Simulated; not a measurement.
# CCl4, r2SCAN: a self-consistent calculation at fixed positions

Program: an electronic-structure code (development build), plane waves with its own PAW datasets. The system is an isolated atom, molecule or cluster in a periodic box.

## Input

Lengths are in Å, energies in eV and positions fractional. Keys for the starting density, mixing and convergence are left out.

```yaml
crystal:
  lattice:
    - [10.777251, 0.0, 0.0]
    - [0.0, 10.935717, 0.0]
    - [0.0, 0.0, 10.715383]
  atoms:
    - { symbol: C, position: [0.49645284, 0.483661267, 0.528801923], spin: 0.4 }
    - { symbol: Cl, position: [0.613739729, 0.389285381, 0.519412448], spin: 0.4 }
    - { symbol: Cl, position: [0.386260271, 0.422094294, 0.611808545], spin: 0.4 }
    - { symbol: Cl, position: [0.445011217, 0.508429722, 0.388191455], spin: 0.4 }
    - { symbol: Cl, position: [0.5354814, 0.610714619, 0.591248788], spin: 0.4 }
kpoints:
  mp_grid: { grid: [1, 1, 1], shift: [0.0, 0.0, 0.0] }
magnetization:
  spin_polarized: true
scf:
  occupations: { method: gaussian, width: 0.0511 }
hamiltonian:
  pseudopotentials: { kind: paw }
  xc: r2scan
basis:
  ecutwfc: 500
```

## Result

- Free energy: -4585.1666 eV per cell, -917.0333 eV per atom (its zero depends on the PAW datasets)
- Energy extrapolated to zero smearing: -4585.1666 eV per cell
- Valence electrons: 32
- k-points at the start of the run: 1
- Spin: collinear, with every site's spin moment under 0.01 μB

Electrons near each atom are the smooth valence density's integral over a sphere (radii in Å: C 1.06, Cl 1.28). The spheres may overlap, only waves up to 11 Å⁻¹ are summed, and the values aren't ionic charges.

| Atom | Electrons |
|---|---|
| C 1 | 5.11 |
| Cl 2 | 6.59 |
| Cl 3 | 6.60 |
| Cl 4 | 6.61 |
| Cl 5 | 6.65 |

Long-wave Fourier components of the smooth valence density, as its integral over the cell times exp(-iG·r), in electrons:

| h k l | d, Å | Re | Im |
|---|---|---|---|
| 0 1 0 | 10.936 | -26.4 | -3.15 |
| 1 0 0 | 10.777 | -26.4 | -0.86 |
| 0 0 1 | 10.715 | -25.9 | 5.05 |
| 1 1 0 | 7.676 | 21.9 | 3.02 |
| 1 -1 0 | 7.676 | 22.0 | 0.14 |
| 0 1 1 | 7.654 | 21.8 | -0.42 |
| 0 1 -1 | 7.654 | 20.8 | 6.33 |
| 1 0 1 | 7.599 | 21.5 | -4.14 |
| 1 0 -1 | 7.599 | 21.4 | 3.40 |
| 1 1 1 | 6.240 | -18.1 | -0.85 |
| 1 1 -1 | 6.240 | -18.1 | -2.94 |
| 1 -1 1 | 6.240 | -17.3 | 4.82 |
| 1 -1 -1 | 6.240 | -17.2 | -2.71 |
| 0 2 0 | 5.468 | 13.9 | 4.70 |

This state isn't known to be the ground state.
